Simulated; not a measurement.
# Fe7As4Mn, PBE: a self-consistent calculation at fixed positions

Program: an electronic-structure code (development build), plane waves with its own PAW datasets. The system is an isolated atom, molecule or cluster in a periodic box.

## Input

Lengths are in Å, energies in eV and positions fractional. Keys for the starting density, mixing and convergence are left out.

```yaml
crystal:
  lattice:
    - [15.139773, 0.0, 0.0]
    - [0.0, 12.96886, 0.0]
    - [0.0, 0.0, 14.694038]
  atoms:
    - { symbol: Fe, position: [0.523799563, 0.512836083, 0.521878558] }
    - { symbol: As, position: [0.579363803, 0.361336289, 0.591599961] }
    - { symbol: As, position: [0.456838209, 0.454270688, 0.385867267] }
    - { symbol: Fe, position: [0.476262959, 0.453189437, 0.681086993] }
    - { symbol: As, position: [0.636735696, 0.638663711, 0.4981325] }
    - { symbol: As, position: [0.422223324, 0.613457942, 0.614134514] }
    - { symbol: Fe, position: [0.571373486, 0.576310202, 0.356560588] }
    - { symbol: Fe, position: [0.690476222, 0.487918163, 0.563694137] }
    - { symbol: Fe, position: [0.309523778, 0.482215128, 0.639825873] }
    - { symbol: Fe, position: [0.35592345, 0.541820683, 0.48405153] }
    - { symbol: Fe, position: [0.404614339, 0.600023261, 0.318913007] }
    - { symbol: Mn, position: [0.585563035, 0.615201135, 0.66906261] }
kpoints:
  mp_grid: { grid: [1, 1, 1], shift: [0.0, 0.0, 0.0] }
magnetization:
  spin_polarized: false
scf:
  occupations: { method: gaussian, width: 0.0122 }
  lower_state_search: "off"
hamiltonian:
  pseudopotentials: { kind: paw }
  xc: pbe
basis:
  ecutwfc: 420
```

## Result

- Free energy: -54662.6268 eV per cell, -4555.2189 eV per atom (its zero depends on the PAW datasets)
- Energy extrapolated to zero smearing: -54662.6214 eV per cell
- Valence electrons: 187
- k-points at the start of the run: 1
- Spin: not polarised

Electrons near each atom are the smooth valence density's integral over a sphere (radii in Å: Fe 1.40, As 1.40, Mn 1.40). The spheres may overlap, only waves up to 11 Å⁻¹ are summed, and the values aren't ionic charges.

| Atom | Electrons |
|---|---|
| Fe 1 | 15.99 |
| As 2 | 14.05 |
| As 3 | 14.23 |
| Fe 4 | 15.45 |
| As 5 | 14.11 |
| As 6 | 14.18 |
| Fe 7 | 15.35 |
| Fe 8 | 15.42 |
| Fe 9 | 15.21 |
| Fe 10 | 15.50 |
| Fe 11 | 15.29 |
| Mn 12 | 14.04 |

Long-wave Fourier components of the smooth valence density, as its integral over the cell times exp(-iG·r), in electrons:

| h k l | d, Å | Re | Im |
|---|---|---|---|
| 1 0 0 | 15.140 | -142 | 0.44 |
| 0 0 1 | 14.694 | -135 | 27.1 |
| 0 1 0 | 12.969 | -158 | 29.3 |
| 1 0 1 | 10.544 | 95.6 | -22.0 |
| 1 0 -1 | 10.544 | 105 | 9.90 |
| 1 1 0 | 9.849 | 118 | -17.6 |
| 1 -1 0 | 9.849 | 120 | 26.6 |
| 0 1 1 | 9.723 | 123 | -42.0 |
| 0 1 -1 | 9.723 | 106 | 2.28 |
| 1 1 1 | 8.181 | -87.9 | 25.8 |
| 1 1 -1 | 8.181 | -78.8 | 5.17 |
| 1 -1 1 | 8.181 | -76.6 | 0.18 |
| 1 -1 -1 | 8.181 | -93.9 | -26.3 |
| 2 0 0 | 7.570 | 50.2 | -2.11 |

This state isn't known to be the ground state.
